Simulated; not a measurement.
# ThSe, Hartree-Fock: a self-consistent calculation at fixed positions

Program: an electronic-structure code (development build), plane waves with its own PAW datasets. The cell matches entry 1536157 of the Crystallography Open Database, at 0.988 times its volume per atom.

## Input

Lengths are in Å, energies in eV and positions fractional. Keys for the starting density, mixing and convergence are left out.

```yaml
crystal:
  lattice:
    - [0.0, 2.919988, 2.919988]
    - [2.919988, 0.0, 2.919988]
    - [2.919988, 2.919988, 0.0]
  atoms:
    - { symbol: Th, position: [0.5, 0.5, 0.5] }
    - { symbol: Se, position: [0.0, 0.0, 0.0] }
kpoints:
  mp_grid: { grid: [3, 3, 3], shift: [0, 0, 0] }
magnetization:
  spin_polarized: false
scf:
  occupations: { method: fermi_dirac }
hamiltonian:
  pseudopotentials: { kind: paw }
  xc: hf
basis:
  ecutwfc: 420
```

## Result

The hybrid ran on the mesh above. Its free energy and density were then corrected to a 5×5×5 mesh, by adding the change that a PBE run showed between the two meshes.

- Free energy: -18508.9491 eV per cell, -9254.4745 eV per atom (its zero depends on the PAW datasets)
- Valence electrons: 28
- k-points at the start of the run: 4
- Spin: not polarised

Electrons near each atom are the smooth valence density's integral over a sphere (radii in Å: Th 1.40, Se 1.40). The spheres may overlap, only waves up to 11 Å⁻¹ are summed, and the values aren't ionic charges.

| Atom | Electrons |
|---|---|
| Th 1 | 8.44 |
| Se 2 | 15.50 |

Long-wave Fourier components of the smooth valence density, as its integral over the cell times exp(-iG·r), in electrons:

| h k l | d, Å | Re | Im |
|---|---|---|---|
| 1 1 1 | 3.372 | 7.14 | 0.00 |
| 0 0 1 | 3.372 | 7.14 | 0.00 |
| 0 1 0 | 3.372 | 7.14 | 0.00 |
| 1 0 0 | 3.372 | 7.14 | 0.00 |
| 0 1 1 | 2.920 | 14.1 | 0.00 |
| 1 0 1 | 2.920 | 14.1 | 0.00 |
| 1 1 0 | 2.920 | 14.1 | 0.00 |
| 0 1 -1 | 2.065 | 9.23 | 0.00 |
| 1 0 -1 | 2.065 | 9.23 | 0.00 |
| 1 1 2 | 2.065 | 9.23 | 0.00 |
| 1 2 1 | 2.065 | 9.23 | 0.00 |
| 1 -1 0 | 2.065 | 9.23 | 0.00 |
| 2 1 1 | 2.065 | 9.23 | 0.00 |
| 0 1 2 | 1.761 | 6.35 | 0.00 |

This state isn't known to be the ground state.
